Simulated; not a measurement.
# Sb, PBE: a self-consistent calculation at fixed positions

Program: an electronic-structure code (development build), plane waves with its own PAW datasets. The system is an isolated atom, molecule or cluster in a periodic box.

## Input

Lengths are in Å, energies in eV and positions fractional. Keys for the starting density, mixing and convergence are left out.

```yaml
crystal:
  lattice:
    - [11.239087, 0.0, 0.0]
    - [0.0, 8.475346, 0.0]
    - [0.0, 0.0, 10.685182]
  atoms:
    - { symbol: Sb, position: [0.29434, 0.661126, 0.852768] }
kpoints:
  mp_grid: { grid: [1, 1, 1], shift: [0.0, 0.0, 0.0] }
magnetization:
  spin_polarized: false
scf:
  occupations: { method: fermi_dirac, width: 0.0411 }
  lower_state_search: "off"
hamiltonian:
  pseudopotentials: { kind: paw }
  xc: pbe
basis:
  ecutwfc: 420
```

## Result

- Free energy: -6480.5238 eV per cell, -6480.5238 eV per atom (its zero depends on the PAW datasets)
- Energy extrapolated to zero smearing: -6480.4383 eV per cell
- Valence electrons: 15
- k-points at the start of the run: 1
- Spin: not polarised

Electrons near each atom are the smooth valence density's integral over a sphere (radii in Å: Sb 1.40). The spheres may overlap, only waves up to 11 Å⁻¹ are summed, and the values aren't ionic charges.

| Atom | Electrons |
|---|---|
| Sb 1 | 12.79 |

Long-wave Fourier components of the smooth valence density, as its integral over the cell times exp(-iG·r), in electrons:

| h k l | d, Å | Re | Im |
|---|---|---|---|
| 1 0 0 | 11.239 | -3.92 | -13.7 |
| 0 0 1 | 10.685 | 8.54 | 11.3 |
| 0 1 0 | 8.475 | -7.30 | 11.7 |
| 1 0 1 | 7.744 | 8.16 | -10.8 |
| 1 0 -1 | 7.744 | -12.6 | -4.86 |
| 1 1 0 | 6.767 | 12.6 | 3.63 |
| 1 -1 0 | 6.767 | -8.81 | 9.77 |
| 0 1 1 | 6.640 | -13.0 | 1.14 |
| 0 1 -1 | 6.640 | 4.69 | 12.2 |
| 1 1 1 | 5.717 | 4.49 | 11.7 |
| 1 1 -1 | 5.717 | 10.0 | -7.54 |
| 1 -1 1 | 5.717 | -12.5 | -1.10 |
| 1 -1 -1 | 5.717 | 2.38 | 12.3 |
| 2 0 0 | 5.620 | -10.6 | 6.59 |

This state isn't known to be the ground state.
